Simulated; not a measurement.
# Pd3Gd3Mg3, r2SCAN +U: a self-consistent calculation at fixed positions

Program: an electronic-structure code (development build), plane waves with its own PAW datasets. The cell is strained, with displaced atoms. It was generated, and needn't be a real material.

## Input

Lengths are in Å, energies in eV and positions fractional. Keys for the starting density, mixing and convergence are left out.

```yaml
crystal:
  lattice:
    - [7.096541, 0.164269, -0.207204]
    - [-3.40601, 6.313979, 0.186203]
    - [-0.111626, 0.051384, 4.074579]
  atoms:
    - { symbol: Pd, position: [0.332531, 0.670287, 0.481748] }
    - { symbol: Pd, position: [0.661143, 0.333505, 0.450728] }
    - { symbol: Gd, position: [0.404906, 0.987712, 0.980598] }
    - { symbol: Gd, position: [0.612194, 0.596493, 0.989917] }
    - { symbol: Gd, position: [0.012471, 0.414379, 0.004112] }
    - { symbol: Pd, position: [0.001246, 0.993789, 0.972133] }
    - { symbol: Mg, position: [0.770835, 0.007787, 0.539258] }
    - { symbol: Mg, position: [0.26122, 0.239249, 0.528156] }
    - { symbol: Mg, position: [0.990917, 0.779264, 0.517947] }
kpoints:
  mp_grid: { grid: [3, 3, 5], shift: [0.0, 0.0, 0.5] }
magnetization:
  spin_polarized: false
scf:
  occupations: { method: gaussian, width: 0.199 }
hamiltonian:
  pseudopotentials: { kind: paw }
  xc: r2scan
  hubbard:
    projectors: all-electron-ortho-atomic
    sites:
      - { species: Gd, l: f, u_eff: 3.47 }
      - { species: Pd, l: d, u_eff: 3.81 }
basis:
  ecutwfc: 500
```

## Result

- Free energy: -54751.8646 eV per cell, -6083.5405 eV per atom (its zero depends on the PAW datasets)
- Energy extrapolated to zero smearing: -54751.8341 eV per cell
- Valence electrons: 138
- k-points at the start of the run: 23
- Spin: not polarised

Electrons near each atom are the smooth valence density's integral over a sphere (radii in Å: Pd 1.40, Gd 1.40, Mg 1.40). The spheres may overlap, only waves up to 11 Å⁻¹ are summed, and the values aren't ionic charges.

| Atom | Electrons |
|---|---|
| Pd 1 | 17.50 |
| Pd 2 | 17.53 |
| Gd 3 | 16.00 |
| Gd 4 | 16.01 |
| Gd 5 | 15.96 |
| Pd 6 | 17.66 |
| Mg 7 | 9.24 |
| Mg 8 | 9.14 |
| Mg 9 | 9.25 |

Eigenvalues of the Hubbard occupation matrices (for one spin):

- Pd 1 4d: 0.94 0.96 0.96 0.96 0.96
- Pd 2 4d: 0.95 0.95 0.96 0.96 0.96
- Gd 3 4f: 0.00 0.00 0.00 0.97 0.97 0.98 0.98
- Gd 4 4f: 0.00 0.00 0.00 0.97 0.97 0.98 0.98
- Gd 5 4f: 0.00 0.00 0.00 0.97 0.97 0.98 0.98
- Pd 6 4d: 0.96 0.96 0.97 0.97 0.98

Long-wave Fourier components of the smooth valence density, as the integral over the cell of the density times exp(-iG·r), in electrons:

| h k l | d, Å | Re | Im |
|---|---|---|---|
| 0 1 0 | 6.389 | 0.94 | 2.38 |
| 1 0 0 | 6.321 | -0.06 | 0.12 |
| 1 -1 0 | 6.076 | 1.26 | -2.56 |
| 0 0 1 | 4.068 | 1.71 | 2.93 |
| 1 1 0 | 3.728 | 17.7 | -9.17 |
| 1 -2 0 | 3.578 | 18.0 | -10.1 |
| 2 -1 0 | 3.541 | 20.4 | 14.7 |
| 1 -1 -1 | 3.482 | 9.61 | -6.20 |
| 1 0 -1 | 3.481 | 9.20 | -3.64 |
| 0 1 1 | 3.475 | 5.61 | 10.0 |
| 0 1 -1 | 3.390 | 10.1 | -6.25 |
| 1 0 1 | 3.364 | 12.5 | 4.48 |
| 1 -1 1 | 3.287 | 5.27 | 6.37 |
| 0 2 0 | 3.195 | 13.0 | 3.29 |

This state isn't known to be the ground state. Spin polarisation was switched off, and a magnetic state may lie much lower.
